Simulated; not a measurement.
# Ta4N12, r2SCAN: a self-consistent calculation at fixed positions

Program: an electronic-structure code (development build), plane waves with its own PAW datasets. The cell is a slab in vacuum. It was generated, and needn't be a real material.

## Input

Lengths are in Å, energies in eV and positions fractional. Keys for the starting density, mixing and convergence are left out.

```yaml
crystal:
  lattice:
    - [3.189394, 0.0, 0.0]
    - [1.607911, 4.01153, 0.0]
    - [0.0, 0.0, 28.01393727]
  atoms:
    - { symbol: Ta, position: [0.980171, 0.0188, 0.3034204] }
    - { symbol: Ta, position: [0.832644, 0.335318, 0.39934145] }
    - { symbol: Ta, position: [0.67017, 0.732587, 0.5106738] }
    - { symbol: Ta, position: [0.529161, 0.977711, 0.61572942] }
    - { symbol: "N", position: [0.092356, 0.773609, 0.37024546] }
    - { symbol: "N", position: [0.926822, 0.110074, 0.47840013] }
    - { symbol: "N", position: [0.766123, 0.420735, 0.59410474] }
    - { symbol: "N", position: [0.605653, 0.74534, 0.6965796] }
    - { symbol: "N", position: [0.714323, 0.610664, 0.3318607] }
    - { symbol: "N", position: [0.532959, 0.967755, 0.43686442] }
    - { symbol: "N", position: [0.40666, 0.231009, 0.53546088] }
    - { symbol: "N", position: [0.213686, 0.586953, 0.6404501] }
    - { symbol: "N", position: [0.396058, 0.199141, 0.34820096] }
    - { symbol: "N", position: [0.224421, 0.55839, 0.45820896] }
    - { symbol: "N", position: [0.114421, 0.833369, 0.56445611] }
    - { symbol: "N", position: [0.943216, 0.131819, 0.66953006] }
kpoints:
  mp_grid: { grid: [6, 5, 1], shift: [0.0, 0.5, 0.0] }
magnetization:
  spin_polarized: false
scf:
  occupations: { method: fermi_dirac }
  lower_state_search: "off"
hamiltonian:
  pseudopotentials: { kind: paw }
  xc: r2scan
efield:
  axis: 3
  dipole_correction: true
  amplitude: 0.125
basis:
  ecutwfc: 500
```

## Result

- Free energy: -44370.3082 eV per cell, -2773.1443 eV per atom (its zero depends on the PAW datasets)
- Energy extrapolated to zero smearing: -44370.1700 eV per cell
- Valence electrons: 112
- k-points at the start of the run: 16
- Spin: not polarised

Electrons near each atom are the smooth valence density's integral over a sphere (radii in Å: Ta 1.40, N 1.02). The spheres may overlap, only waves up to 11 Å⁻¹ are summed, and the values aren't ionic charges.

| Atom | Electrons |
|---|---|
| Ta 1 | 11.14 |
| Ta 2 | 11.06 |
| Ta 3 | 11.21 |
| Ta 4 | 11.15 |
| N 5 | 4.67 |
| N 6 | 4.56 |
| N 7 | 4.53 |
| N 8 | 4.11 |
| N 9 | 4.67 |
| N 10 | 4.60 |
| N 11 | 4.59 |
| N 12 | 4.44 |
| N 13 | 4.91 |
| N 14 | 4.68 |
| N 15 | 4.83 |
| N 16 | 4.40 |

Long-wave Fourier components of the smooth valence density, as its integral over the cell times exp(-iG·r), in electrons:

| h k l | d, Å | Re | Im |
|---|---|---|---|
| 0 0 1 | 28.014 | -80.9 | -7.51 |
| 0 0 2 | 14.007 | 18.0 | 4.44 |
| 0 0 3 | 9.338 | 21.1 | 4.72 |
| 0 0 4 | 7.003 | -16.7 | -7.61 |
| 0 0 5 | 5.603 | -4.70 | 1.16 |
| 0 0 6 | 4.669 | 12.6 | 5.92 |
| 0 1 0 | 4.011 | 11.8 | 4.21 |
| 0 0 7 | 4.002 | -5.35 | -5.68 |
| 0 1 1 | 3.971 | -12.1 | -4.38 |
| 0 1 -1 | 3.971 | 0.55 | -2.28 |
| 0 1 2 | 3.857 | 3.22 | -0.96 |
| 0 1 -2 | 3.857 | -11.7 | 5.72 |
| 0 1 3 | 3.686 | 1.34 | 4.77 |
| 0 1 -3 | 3.686 | 10.2 | -12.5 |

This state isn't known to be the ground state.
